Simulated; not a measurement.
# Pd5Sr, r2SCAN: a self-consistent calculation at fixed positions

Program: an electronic-structure code (development build), plane waves with its own PAW datasets. The cell is strained, with displaced atoms. It was generated, and needn't be a real material.

## Input

Lengths are in Å, energies in eV and positions fractional. Keys for the starting density, mixing and convergence are left out.

```yaml
crystal:
  lattice:
    - [2.711905, 4.71913, -0.02789]
    - [-2.701072, 4.712876, -0.020361]
    - [-0.006143, -0.022729, 4.362692]
  atoms:
    - { symbol: Pd, position: [0.392854, 0.296356, 0.035701] }
    - { symbol: Pd, position: [0.69868, 0.674989, 0.03151] }
    - { symbol: Pd, position: [0.50876, 0.507256, 0.510617] }
    - { symbol: Pd, position: [0.51309, 0.986682, 0.544463] }
    - { symbol: Pd, position: [0.978583, 0.506021, 0.466049] }
    - { symbol: Sr, position: [0.043224, 0.98987, 0.978312] }
kpoints:
  mp_grid: { grid: [4, 4, 4], shift: [0.5, 0.5, 0.0] }
magnetization:
  spin_polarized: false
scf:
  occupations: { method: fermi_dirac }
  lower_state_search: "off"
hamiltonian:
  pseudopotentials: { kind: paw }
  xc: r2scan
basis:
  ecutwfc: 500
```

## Result

- Free energy: -38485.3235 eV per cell, -6414.2206 eV per atom (its zero depends on the PAW datasets)
- Energy extrapolated to zero smearing: -38485.2364 eV per cell
- Valence electrons: 100
- k-points at the start of the run: 32
- Spin: not polarised

Electrons near each atom are the smooth valence density's integral over a sphere (radii in Å: Pd 1.40, Sr 1.40). The spheres may overlap, only waves up to 11 Å⁻¹ are summed, and the values aren't ionic charges.

| Atom | Electrons |
|---|---|
| Pd 1 | 17.37 |
| Pd 2 | 17.54 |
| Pd 3 | 17.39 |
| Pd 4 | 17.46 |
| Pd 5 | 17.50 |
| Sr 6 | 8.06 |

Long-wave Fourier components of the smooth valence density, as its integral over the cell times exp(-iG·r), in electrons:

| h k l | d, Å | Re | Im |
|---|---|---|---|
| 1 1 0 | 4.716 | -24.3 | -1.18 |
| 1 0 0 | 4.699 | -24.8 | 7.04 |
| 0 1 0 | 4.690 | -19.2 | 1.92 |
| 0 0 1 | 4.362 | -7.67 | -3.29 |
| 1 1 -1 | 3.219 | 2.67 | 0.54 |
| 1 0 -1 | 3.209 | 2.85 | 2.57 |
| 0 1 -1 | 3.199 | 9.19 | -10.1 |
| 0 1 1 | 3.190 | 7.70 | 5.25 |
| 1 1 1 | 3.186 | 4.21 | 7.29 |
| 1 0 1 | 3.185 | 4.40 | -3.80 |
| 2 1 0 | 2.721 | 12.1 | -13.5 |
| 1 2 0 | 2.716 | 14.2 | -1.55 |
| 1 -1 0 | 2.707 | 12.6 | -9.15 |
| 2 2 0 | 2.358 | 23.4 | 1.46 |

This state isn't known to be the ground state.
